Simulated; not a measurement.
# Ru2Cl2Br2, PBE0: a self-consistent calculation at fixed positions

Program: an electronic-structure code (development build), plane waves with its own PAW datasets. The cell is a known structure type with other elements put in, at an estimated volume. It was generated, and needn't be a real material.

## Input

Lengths are in Å, energies in eV and positions fractional. Keys for the starting density, mixing and convergence are left out.

```yaml
crystal:
  lattice:
    - [4.307942, 0.0, 0.0]
    - [0.0, 3.604263, 0.0]
    - [0.0, 0.0, 9.322907]
  atoms:
    - { symbol: Ru, position: [0.25, 0.25, 0.102], spin: 2.0 }
    - { symbol: Ru, position: [0.75, 0.75, 0.898], spin: -2.0 }
    - { symbol: Cl, position: [0.25, 0.75, 0.965] }
    - { symbol: Cl, position: [0.75, 0.25, 0.035] }
    - { symbol: Br, position: [0.25, 0.75, 0.32] }
    - { symbol: Br, position: [0.75, 0.25, 0.68] }
kpoints:
  mp_grid: { grid: [4, 5, 2], shift: [0, 0, 0] }
magnetization:
  spin_polarized: true
scf:
  occupations: { method: fermi_dirac, width: 0.0506 }
hamiltonian:
  pseudopotentials: { kind: paw }
  xc: pbe0
total_charge: -1
basis:
  ecutwfc: 420
```

## Result

- Free energy: -19481.6969 eV per cell, -3246.9495 eV per atom (its zero depends on the PAW datasets)
- Energy extrapolated to zero smearing: -19481.6968 eV per cell
- Valence electrons: 61
- k-points at the start of the run: 18
- Spin: collinear
- Total spin moment of the cell: about 0.0 μB

Electrons near each atom are the smooth valence density's integral over a sphere (radii in Å: Ru 1.40, Cl 1.28, Br 1.40). The spheres may overlap, only waves up to 11 Å⁻¹ are summed, and the values aren't ionic charges. The spin moments are the program's own, from other spheres that don't overlap.

| Atom | Electrons | Spin moment, μB |
|---|---|---|
| Ru 1 | 15.73 | 0.34 |
| Ru 2 | 15.73 | -0.34 |
| Cl 3 | 6.91 | 0.02 |
| Cl 4 | 6.91 | -0.02 |
| Br 5 | 6.16 | 0.05 |
| Br 6 | 6.16 | -0.05 |

Long-wave Fourier components of the smooth valence density, as its integral over the cell times exp(-iG·r), in electrons:

| h k l | d, Å | Re | Im |
|---|---|---|---|
| 0 0 1 | 9.323 | 31.3 | 0.00 |
| 0 0 2 | 4.662 | 10.4 | 0.00 |
| 1 0 1 | 3.911 | -19.6 | 0.00 |
| 1 0 -1 | 3.911 | 19.6 | 0.00 |
| 0 1 1 | 3.362 | -8.09 | 0.00 |
| 0 1 -1 | 3.362 | 8.09 | 0.00 |
| 1 0 2 | 3.164 | -11.5 | 0.00 |
| 1 0 -2 | 3.164 | 11.5 | 0.00 |
| 0 0 3 | 3.108 | 5.00 | 0.00 |
| 0 1 2 | 2.851 | -24.5 | 0.00 |
| 0 1 -2 | 2.851 | 24.5 | 0.00 |
| 1 1 0 | 2.764 | -7.11 | 0.00 |
| 1 -1 0 | 2.764 | 7.11 | 0.00 |
| 1 1 1 | 2.650 | -10.2 | 0.00 |

This state isn't known to be the ground state.
